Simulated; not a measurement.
# Mo8Al8B8, r2SCAN: a self-consistent calculation at fixed positions

Program: an electronic-structure code (development build), plane waves with its own PAW datasets. The cell is disordered. It was generated, and needn't be a real material.

## Input

Lengths are in Å, energies in eV and positions fractional. Keys for the starting density, mixing and convergence are left out.

```yaml
crystal:
  lattice:
    - [7.702246, -0.828305, 0.211168]
    - [-0.631445, 6.728055, -0.015134]
    - [-0.818906, 1.819752, 5.981376]
  atoms:
    - { symbol: Mo, position: [0.947785, 0.279386, 0.666277] }
    - { symbol: Mo, position: [0.800334, 0.660049, 0.862633] }
    - { symbol: Mo, position: [0.15582, 0.650303, 0.912852] }
    - { symbol: Mo, position: [0.451414, 0.987953, 0.641524] }
    - { symbol: Mo, position: [0.168208, 0.55013, 0.363216] }
    - { symbol: Mo, position: [0.371582, 0.323286, 0.08988] }
    - { symbol: Mo, position: [0.753251, 0.012646, 0.996748] }
    - { symbol: Mo, position: [0.7395, 0.997881, 0.431986] }
    - { symbol: Al, position: [0.52431, 0.726846, 0.20976] }
    - { symbol: Al, position: [0.044925, 0.947966, 0.608496] }
    - { symbol: Al, position: [0.32829, 0.927462, 0.263543] }
    - { symbol: Al, position: [0.24723, 0.165398, 0.776922] }
    - { symbol: Al, position: [0.641102, 0.333075, 0.715062] }
    - { symbol: Al, position: [0.852423, 0.62995, 0.275379] }
    - { symbol: Al, position: [0.528292, 0.650514, 0.59392] }
    - { symbol: Al, position: [0.062982, 0.934007, 0.037357] }
    - { symbol: B, position: [0.911626, 0.321422, 0.286352] }
    - { symbol: B, position: [0.311614, 0.265726, 0.448006] }
    - { symbol: B, position: [0.124043, 0.094835, 0.284156] }
    - { symbol: B, position: [0.289417, 0.490432, 0.724459] }
    - { symbol: B, position: [0.996152, 0.641094, 0.579241] }
    - { symbol: B, position: [0.469876, 0.071191, 0.978967] }
    - { symbol: B, position: [0.665193, 0.346154, 0.223356] }
    - { symbol: B, position: [0.455814, 0.667645, 0.898079] }
kpoints:
  mp_grid: { grid: [3, 3, 3], shift: [0.5, 0.5, 0.0] }
magnetization:
  spin_polarized: false
scf:
  occupations: { method: fermi_dirac, width: 0.0781 }
  lower_state_search: "off"
hamiltonian:
  pseudopotentials: { kind: paw }
  xc: r2scan
basis:
  ecutwfc: 500
```

## Result

- Free energy: -45300.9997 eV per cell, -1887.5417 eV per atom (its zero depends on the PAW datasets)
- Energy extrapolated to zero smearing: -45300.8537 eV per cell
- Valence electrons: 160
- k-points at the start of the run: 14
- Spin: not polarised

Electrons near each atom are the smooth valence density's integral over a sphere (radii in Å: Mo 1.40, Al 1.40, B 1.15). The spheres may overlap, only waves up to 11 Å⁻¹ are summed, and the values aren't ionic charges.

| Atom | Electrons |
|---|---|
| Mo 1 | 12.86 |
| Mo 2 | 12.69 |
| Mo 3 | 12.87 |
| Mo 4 | 12.94 |
| Mo 5 | 12.95 |
| Mo 6 | 12.95 |
| Mo 7 | 12.82 |
| Mo 8 | 12.76 |
| Al 9 | 2.68 |
| Al 10 | 2.96 |
| Al 11 | 2.96 |
| Al 12 | 3.29 |
| Al 13 | 2.48 |
| Al 14 | 2.73 |
| Al 15 | 3.02 |
| Al 16 | 2.91 |
| B 17 | 2.77 |
| B 18 | 2.87 |
| B 19 | 2.78 |
| B 20 | 3.03 |
| B 21 | 2.96 |
| B 22 | 3.03 |
| B 23 | 2.60 |
| B 24 | 3.02 |

Long-wave Fourier components of the smooth valence density, as the integral over the cell of the density times exp(-iG·r), in electrons:

| h k l | d, Å | Re | Im |
|---|---|---|---|
| 1 0 0 | 7.570 | 5.06 | 0.98 |
| 0 1 0 | 6.360 | 2.78 | 0.02 |
| 0 0 1 | 6.001 | 5.23 | 12.1 |
| 1 -1 0 | 5.332 | -15.7 | 20.5 |
| 0 1 1 | 5.137 | -15.3 | 10.5 |
| 1 0 -1 | 4.897 | 2.15 | -3.50 |
| 1 -1 -1 | 4.724 | 10.4 | -3.86 |
| 1 0 1 | 4.529 | -11.6 | 4.40 |
| 1 1 0 | 4.509 | -18.8 | 28.8 |
| 1 1 1 | 3.897 | 20.9 | 6.87 |
| 0 1 -1 | 3.861 | 0.47 | 4.84 |
| 2 0 0 | 3.785 | -16.3 | 9.44 |
| 2 -1 0 | 3.524 | -16.7 | 16.2 |
| 1 -1 1 | 3.512 | 17.3 | -20.0 |

This state isn't known to be the ground state.
